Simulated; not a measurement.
# Sr2H2I2, a composed functional: a self-consistent calculation at fixed positions

Program: an electronic-structure code (development build), plane waves with its own PAW datasets. The cell is strained, with displaced atoms. It was generated, and needn't be a real material.

## Input

Lengths are in Å, energies in eV and positions fractional. Keys for the starting density, mixing and convergence are left out.

```yaml
crystal:
  lattice:
    - [4.545503, 0.095677, -0.164838]
    - [0.095677, 4.245517, 0.061928]
    - [-0.318664, 0.119718, 8.55296]
  atoms:
    - { symbol: Sr, position: [0.038161, 0.464014, 0.19513] }
    - { symbol: Sr, position: [0.491497, 0.029419, 0.804969] }
    - { symbol: H, position: [0.036614, 0.04254, 0.992477] }
    - { symbol: H, position: [0.508529, 0.468244, 0.000336] }
    - { symbol: I, position: [0.03713, 0.540352, 0.70273] }
    - { symbol: I, position: [0.49189, 0.001603, 0.297233] }
kpoints:
  mp_grid: { grid: [4, 4, 2], shift: [0.5, 0.0, 0.5] }
magnetization:
  spin_polarized: false
scf:
  occupations: { method: methfessel_paxton, width: 0.0512 }
  lower_state_search: "off"
hamiltonian:
  pseudopotentials: { kind: paw }
  xc: { exchange: { slater: 0.4, pbe: 0.6 }, correlation: pbe }
basis:
  ecutwfc: 420
```

## Result

- Free energy: -21862.2983 eV per cell, -3643.7164 eV per atom (its zero depends on the PAW datasets)
- Energy extrapolated to zero smearing: -21862.2983 eV per cell
- Valence electrons: 56
- k-points at the start of the run: 16
- Spin: not polarised

Electrons near each atom are the smooth valence density's integral over a sphere (radii in Å: Sr 1.40, H 0.66, I 1.40). The spheres may overlap, only waves up to 11 Å⁻¹ are summed, and the values aren't ionic charges.

| Atom | Electrons |
|---|---|
| Sr 1 | 8.04 |
| Sr 2 | 8.02 |
| H 3 | 0.58 |
| H 4 | 0.58 |
| I 5 | 15.18 |
| I 6 | 15.19 |

Long-wave Fourier components of the smooth valence density, as its integral over the cell times exp(-iG·r), in electrons:

| h k l | d, Å | Re | Im |
|---|---|---|---|
| 0 0 1 | 8.533 | -1.20 | 0.05 |
| 1 0 0 | 4.533 | -0.55 | -5.91 |
| 0 0 2 | 4.266 | -29.2 | 0.09 |
| 0 1 0 | 4.241 | 0.45 | 0.05 |
| 1 0 -1 | 4.132 | -1.11 | -12.2 |
| 1 0 1 | 3.885 | 1.10 | 12.4 |
| 0 1 1 | 3.846 | -3.38 | -14.1 |
| 0 1 -1 | 3.752 | 3.12 | 9.80 |
| 1 0 -2 | 3.229 | 1.99 | 21.7 |
| 1 1 0 | 3.169 | -28.2 | 4.95 |
| 0 1 2 | 3.055 | 1.09 | 16.4 |
| 1 -1 0 | 3.029 | -27.5 | -0.02 |
| 1 1 -1 | 2.999 | 9.34 | -2.50 |
| 1 0 2 | 2.997 | -1.25 | -13.6 |

This state isn't known to be the ground state.
